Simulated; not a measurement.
# NaBr6YCs2, a composed functional: a self-consistent calculation at fixed positions

Program: an electronic-structure code (development build), plane waves with its own PAW datasets. The cell is strained, with displaced atoms. It was generated, and needn't be a real material.

## Input

Lengths are in Å, energies in eV and positions fractional. Keys for the starting density, mixing and convergence are left out.

```yaml
crystal:
  lattice:
    - [0.024684, 5.80505, 5.757513]
    - [5.802268, 0.005239, 5.776958]
    - [5.785271, 5.807498, 0.022236]
  atoms:
    - { symbol: Na, position: [0.488127, 0.522347, 0.5406] }
    - { symbol: Br, position: [0.766943, 0.26693, 0.210694] }
    - { symbol: Br, position: [0.292824, 0.695945, 0.263579] }
    - { symbol: Br, position: [0.301803, 0.730268, 0.739308] }
    - { symbol: Br, position: [0.73018, 0.299005, 0.752299] }
    - { symbol: Br, position: [0.197439, 0.275029, 0.752274] }
    - { symbol: Br, position: [0.780838, 0.801472, 0.21524] }
    - { symbol: "Y", position: [0.015958, 0.005199, 0.956498] }
    - { symbol: Cs, position: [0.242697, 0.303024, 0.243538] }
    - { symbol: Cs, position: [0.776018, 0.750943, 0.715866] }
kpoints:
  mp_grid: { grid: [2, 2, 2], shift: [0, 0, 0] }
magnetization:
  spin_polarized: false
scf:
  occupations: { method: gaussian, width: 0.0279 }
hamiltonian:
  pseudopotentials: { kind: paw }
  xc:
    exchange: hjs_pbesol
    correlation: pbesol
    exx: { coeff: 0.249, omega: 0.297 }
basis:
  ecutwfc: 420
```

## Result

The hybrid ran on the mesh above. Its free energy and density were then corrected to a 3×3×3 mesh, by adding the change that a PBEsol run showed between the two meshes.

- Free energy: -33043.8906 eV per cell, -3304.3891 eV per atom (its zero depends on the PAW datasets)
- Valence electrons: 80
- k-points at the start of the run: 8
- Spin: not polarised

Electrons near each atom are the smooth valence density's integral over a sphere (radii in Å: Na 1.40, Br 1.40, Y 1.40, Cs 1.40). The spheres may overlap, only waves up to 11 Å⁻¹ are summed, and the values aren't ionic charges.

| Atom | Electrons |
|---|---|
| Na 1 | 8.44 |
| Br 2 | 6.08 |
| Br 3 | 6.08 |
| Br 4 | 6.17 |
| Br 5 | 6.13 |
| Br 6 | 6.15 |
| Br 7 | 6.17 |
| Y 8 | 8.75 |
| Cs 9 | 6.67 |
| Cs 10 | 6.67 |

Long-wave Fourier components of the smooth valence density, as its integral over the cell times exp(-iG·r), in electrons:

| h k l | d, Å | Re | Im |
|---|---|---|---|
| 1 1 1 | 6.695 | 7.89 | 3.06 |
| 0 1 0 | 6.687 | -5.67 | 0.86 |
| 0 0 1 | 6.660 | 1.52 | 4.46 |
| 1 0 0 | 6.657 | 1.61 | -0.91 |
| 1 0 1 | 5.804 | 14.5 | 1.77 |
| 0 1 1 | 5.781 | 14.0 | -4.38 |
| 1 1 0 | 5.756 | 15.7 | 0.11 |
| 1 1 2 | 4.099 | 13.0 | -0.23 |
| 1 2 1 | 4.094 | 13.3 | -2.81 |
| 1 -1 0 | 4.093 | 15.2 | 7.48 |
| 2 1 1 | 4.088 | 15.3 | -3.71 |
| 0 1 -1 | 4.086 | 14.9 | -2.92 |
| 1 0 -1 | 4.064 | 14.7 | 1.58 |
| 2 1 2 | 3.500 | 4.47 | 5.17 |

This state isn't known to be the ground state.
